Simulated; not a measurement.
# Ca2In4Sb4, PBE: a self-consistent calculation at fixed positions

Program: an electronic-structure code (development build), plane waves with its own PAW datasets. The cell is a known structure type with other elements put in, at an estimated volume. It was generated, and needn't be a real material.

## Input

Lengths are in Å, energies in eV and positions fractional. Keys for the starting density, mixing and convergence are left out.

```yaml
crystal:
  lattice:
    - [2.168979, 3.756778, 0.0]
    - [-2.168979, 3.756778, 0.0]
    - [0.0, 0.0, 18.775531]
  atoms:
    - { symbol: Ca, position: [0.0, 0.0, 0.5] }
    - { symbol: Ca, position: [0.0, 0.0, 0.0] }
    - { symbol: In, position: [0.6667, 0.6666, 0.32934] }
    - { symbol: In, position: [0.3334, 0.3333, 0.82934] }
    - { symbol: In, position: [0.6667, 0.6666, 0.17066] }
    - { symbol: In, position: [0.3333, 0.3333, 0.67066] }
    - { symbol: Sb, position: [0.3333, 0.3334, 0.39679] }
    - { symbol: Sb, position: [0.6666, 0.6667, 0.89679] }
    - { symbol: Sb, position: [0.3333, 0.3334, 0.10321] }
    - { symbol: Sb, position: [0.6667, 0.6667, 0.60321] }
kpoints:
  mp_grid: { grid: [5, 5, 1], shift: [0.0, 0.0, 0.5] }
magnetization:
  spin_polarized: false
scf:
  occupations: { method: fermi_dirac }
  lower_state_search: "off"
hamiltonian:
  pseudopotentials: { kind: paw }
  xc: pbe
basis:
  ecutwfc: 420
```

## Result

- Free energy: -51966.8245 eV per cell, -5196.6824 eV per atom (its zero depends on the PAW datasets)
- Energy extrapolated to zero smearing: -51966.8200 eV per cell
- Valence electrons: 132
- k-points at the start of the run: 9
- Spin: not polarised

Electrons near each atom are the smooth valence density's integral over a sphere (radii in Å: Ca 1.40, In 1.40, Sb 1.40). The spheres may overlap, only waves up to 11 Å⁻¹ are summed, and the values aren't ionic charges.

| Atom | Electrons |
|---|---|
| Ca 1 | 8.44 |
| Ca 2 | 8.44 |
| In 3 | 11.47 |
| In 4 | 11.47 |
| In 5 | 11.47 |
| In 6 | 11.47 |
| Sb 7 | 13.29 |
| Sb 8 | 13.29 |
| Sb 9 | 13.29 |
| Sb 10 | 13.29 |

Long-wave Fourier components of the smooth valence density, as its integral over the cell times exp(-iG·r), in electrons:

| h k l | d, Å | Re | Im |
|---|---|---|---|
| 0 0 2 | 9.388 | 7.24 | 0.00 |
| 0 0 4 | 4.694 | -41.9 | 0.00 |
| 0 1 0 | 3.757 | -25.9 | 0.00 |
| 1 0 0 | 3.757 | -25.9 | 0.00 |
| 1 1 0 | 3.757 | -25.9 | 0.00 |
| 0 1 1 | 3.684 | 5.13 | 0.02 |
| 0 1 -1 | 3.684 | -5.13 | -0.02 |
| 1 0 1 | 3.684 | 5.12 | -0.01 |
| 1 0 -1 | 3.684 | -5.14 | 0.01 |
| 1 1 1 | 3.684 | -5.12 | -0.01 |
| 1 1 -1 | 3.684 | 5.14 | 0.01 |
| 0 1 2 | 3.488 | 16.3 | 0.00 |
| 0 1 -2 | 3.488 | 16.3 | 0.00 |
| 1 0 2 | 3.488 | 16.3 | -0.01 |

This state isn't known to be the ground state.
